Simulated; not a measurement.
# H2Ni4, r2SCAN: a self-consistent calculation at fixed positions

Program: an electronic-structure code (development build), plane waves with its own PAW datasets. The cell is a known structure type with other elements put in, then strained and with its atoms displaced. It was generated, and needn't be a real material.

## Input

Lengths are in Å, energies in eV and positions fractional. Keys for the starting density, mixing and convergence are left out.

```yaml
crystal:
  lattice:
    - [-0.01182, 3.066032, 3.069945]
    - [3.036613, -0.018011, 3.076137]
    - [3.018077, 3.053688, 0.000525]
  atoms:
    - { symbol: H, position: [0.970468, 0.004477, 0.993329] }
    - { symbol: H, position: [0.267968, 0.245556, 0.235273] }
    - { symbol: Ni, position: [0.654654, 0.648074, 0.577777] }
    - { symbol: Ni, position: [0.089708, 0.682346, 0.622094] }
    - { symbol: Ni, position: [0.585544, 0.647676, 0.14464] }
    - { symbol: Ni, position: [0.644557, 0.09398, 0.622591] }
kpoints:
  mp_grid: { grid: [5, 5, 5], shift: [0.5, 0.0, 0.5] }
magnetization:
  spin_polarized: false
scf:
  occupations: { method: fermi_dirac }
  lower_state_search: "off"
hamiltonian:
  pseudopotentials: { kind: paw }
  xc: r2scan
basis:
  ecutwfc: 500
```

## Result

- Free energy: -23403.7148 eV per cell, -3900.6191 eV per atom (its zero depends on the PAW datasets)
- Energy extrapolated to zero smearing: -23403.6149 eV per cell
- Valence electrons: 74
- k-points at the start of the run: 63
- Spin: not polarised

Electrons near each atom are the smooth valence density's integral over a sphere (radii in Å: H 0.66, Ni 1.38). The spheres may overlap, only waves up to 11 Å⁻¹ are summed, and the values aren't ionic charges.

| Atom | Electrons |
|---|---|
| H 1 | 0.45 |
| H 2 | 0.44 |
| Ni 3 | 18.63 |
| Ni 4 | 18.92 |
| Ni 5 | 18.54 |
| Ni 6 | 18.94 |

Long-wave Fourier components of the smooth valence density, as its integral over the cell times exp(-iG·r), in electrons:

| h k l | d, Å | Re | Im |
|---|---|---|---|
| 0 1 0 | 3.548 | -10.7 | 27.9 |
| 1 0 0 | 3.538 | -16.8 | 22.7 |
| 1 1 1 | 3.520 | -20.0 | -19.5 |
| 0 0 1 | 3.519 | -24.1 | 14.9 |
| 1 1 0 | 3.073 | -2.16 | 0.80 |
| 1 0 1 | 3.069 | -4.98 | -0.18 |
| 0 1 1 | 3.033 | -1.80 | 0.10 |
| 0 1 -1 | 2.173 | -0.85 | -10.8 |
| 2 1 1 | 2.169 | 0.83 | 3.52 |
| 1 -1 0 | 2.168 | 2.37 | 1.20 |
| 1 2 1 | 2.161 | 0.03 | -7.99 |
| 1 0 -1 | 2.156 | 0.42 | -13.0 |
| 1 1 2 | 2.147 | 1.17 | -1.10 |
| 1 -1 1 | 1.855 | 14.5 | -10.6 |

This state isn't known to be the ground state.
